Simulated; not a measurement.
# Nd2O2, PBE +U: a self-consistent calculation at fixed positions

Program: an electronic-structure code (development build), plane waves with its own PAW datasets. The cell is a known structure type with other elements put in, at an estimated volume. It was generated, and needn't be a real material.

## Input

Lengths are in Å, energies in eV and positions fractional. Keys for the starting density, mixing and convergence are left out.

```yaml
crystal:
  lattice:
    - [5.11458562, 2.55729281, 2.55729281]
    - [2.55729281, 5.11458562, 2.55729281]
    - [2.55729281, 2.55729281, 5.11458562]
  atoms:
    - { symbol: Nd, position: [0.0, 0.0, 0.0], spin: 4.0 }
    - { symbol: Nd, position: [0.5, 0.5, 0.5], spin: 4.0 }
    - { symbol: O, position: [0.25, 0.25, 0.25] }
    - { symbol: O, position: [0.75, 0.75, 0.75] }
kpoints:
  mp_grid: { grid: [6, 6, 6], shift: [0.0, 0.0, 0.0] }
magnetization:
  spin_polarized: true
scf:
  occupations: { method: fermi_dirac, width: 0.0126 }
hamiltonian:
  pseudopotentials: { kind: paw }
  xc: pbe
  hubbard:
    projectors: all-electron-ortho-atomic
    sites: [{ species: Nd, l: f, u_eff: 4.54 }]
basis:
  ecutwfc: 420
```

## Result

- Free energy: -15801.5757 eV per cell, -3950.3939 eV per atom (its zero depends on the PAW datasets)
- Energy extrapolated to zero smearing: -15801.5754 eV per cell
- Valence electrons: 40
- k-points at the start of the run: 112 (the crystal's symmetry wasn't imposed)
- Spin: collinear
- Total spin moment of the cell: about 6.4 μB

Electrons near each atom are the smooth valence density's integral over a sphere (radii in Å: Nd 1.40, O 0.95). The spheres may overlap, only waves up to 11 Å⁻¹ are summed, and the values aren't ionic charges. The spin moments are the program's own, from other spheres that don't overlap.

| Atom | Electrons | Spin moment, μB |
|---|---|---|
| Nd 1 | 11.58 | 3.02 |
| Nd 2 | 11.58 | 3.02 |
| O 3 | 5.62 | -0.03 |
| O 4 | 5.62 | -0.03 |

Long-wave Fourier components of the smooth valence density, as its integral over the cell times exp(-iG·r), in electrons:

| h k l | d, Å | Re | Im |
|---|---|---|---|
| 1 0 1 | 2.953 | 3.94 | 0.00 |
| 1 1 0 | 2.953 | 3.94 | 0.00 |
| 0 1 1 | 2.953 | 3.94 | 0.00 |
| 2 2 2 | 2.953 | 3.95 | 0.00 |
| 1 1 2 | 2.557 | 18.4 | 0.00 |
| 2 1 1 | 2.557 | 18.4 | 0.00 |
| 1 2 1 | 2.557 | 18.4 | 0.00 |
| 0 1 -1 | 1.808 | 9.76 | 0.00 |
| 1 0 -1 | 1.808 | 9.76 | 0.00 |
| 3 2 3 | 1.808 | 9.76 | 0.00 |
| 1 -1 0 | 1.808 | 9.76 | 0.00 |
| 2 3 3 | 1.808 | 9.76 | 0.00 |
| 3 3 2 | 1.808 | 9.76 | 0.00 |
| 0 0 2 | 1.542 | -1.34 | 0.00 |

This state isn't known to be the ground state. An open f shell has many self-consistent states, and a run often ends in a higher one.
